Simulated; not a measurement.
# Y2F2N2, a composed functional: a self-consistent calculation at fixed positions

Program: an electronic-structure code (development build), plane waves with its own PAW datasets. The cell is a known structure type with other elements put in, then strained and with its atoms displaced. It was generated, and needn't be a real material.

## Input

Lengths are in Å, energies in eV and positions fractional. Keys for the starting density, mixing and convergence are left out.

```yaml
crystal:
  lattice:
    - [3.803375, -0.004042, 0.046278]
    - [-1.905188, 3.352764, -0.012303]
    - [-1.82611, 1.139685, 6.287765]
  atoms:
    - { symbol: "Y", position: [0.239253, 0.77898, 0.717445] }
    - { symbol: "Y", position: [0.754292, 0.2603, 0.270208] }
    - { symbol: F, position: [0.400544, 0.614019, 0.133076] }
    - { symbol: F, position: [0.646233, 0.369265, 0.868385] }
    - { symbol: "N", position: [0.200498, 0.930176, 0.373386] }
    - { symbol: "N", position: [0.917006, 0.10559, 0.662895] }
kpoints:
  mp_grid: { grid: [6, 6, 3], shift: [0.5, 0.0, 0.5] }
magnetization:
  spin_polarized: false
scf:
  occupations: { method: gaussian, width: 0.0444 }
  lower_state_search: "off"
hamiltonian:
  pseudopotentials: { kind: paw }
  xc:
    exchange: { pbe: { weight: 1.0, kappa: 1.257, mu: 0.2705 } }
    correlation: lyp
basis:
  ecutwfc: 420
```

## Result

- Free energy: -10186.2533 eV per cell, -1697.7089 eV per atom (its zero depends on the PAW datasets)
- Energy extrapolated to zero smearing: -10186.2482 eV per cell
- Valence electrons: 46
- k-points at the start of the run: 54
- Spin: not polarised

Electrons near each atom are the smooth valence density's integral over a sphere (radii in Å: Y 1.40, F 0.96, N 1.02). The spheres may overlap, only waves up to 11 Å⁻¹ are summed, and the values aren't ionic charges.

| Atom | Electrons |
|---|---|
| Y 1 | 9.26 |
| Y 2 | 9.11 |
| F 3 | 6.77 |
| F 4 | 6.77 |
| N 5 | 4.89 |
| N 6 | 4.80 |

Long-wave Fourier components of the smooth valence density, as its integral over the cell times exp(-iG·r), in electrons:

| h k l | d, Å | Re | Im |
|---|---|---|---|
| 0 0 1 | 6.306 | 0.26 | 0.53 |
| 0 1 0 | 3.296 | -1.19 | -1.20 |
| 1 0 0 | 3.268 | -3.20 | -0.56 |
| 1 -1 -1 | 3.251 | -2.14 | 0.97 |
| 0 1 1 | 3.165 | -11.7 | 1.10 |
| 0 0 2 | 3.153 | -13.4 | -0.39 |
| 1 -1 0 | 3.142 | -9.79 | -1.94 |
| 1 0 -1 | 3.096 | -8.97 | -0.21 |
| 1 0 1 | 2.740 | -6.84 | 5.18 |
| 0 1 -1 | 2.726 | -7.35 | -2.10 |
| 1 -1 -2 | 2.689 | -7.49 | 2.77 |
| 0 1 2 | 2.517 | 5.85 | 1.63 |
| 1 -1 1 | 2.514 | 4.89 | 0.77 |
| 1 0 -2 | 2.459 | 4.51 | -0.37 |

This state isn't known to be the ground state.
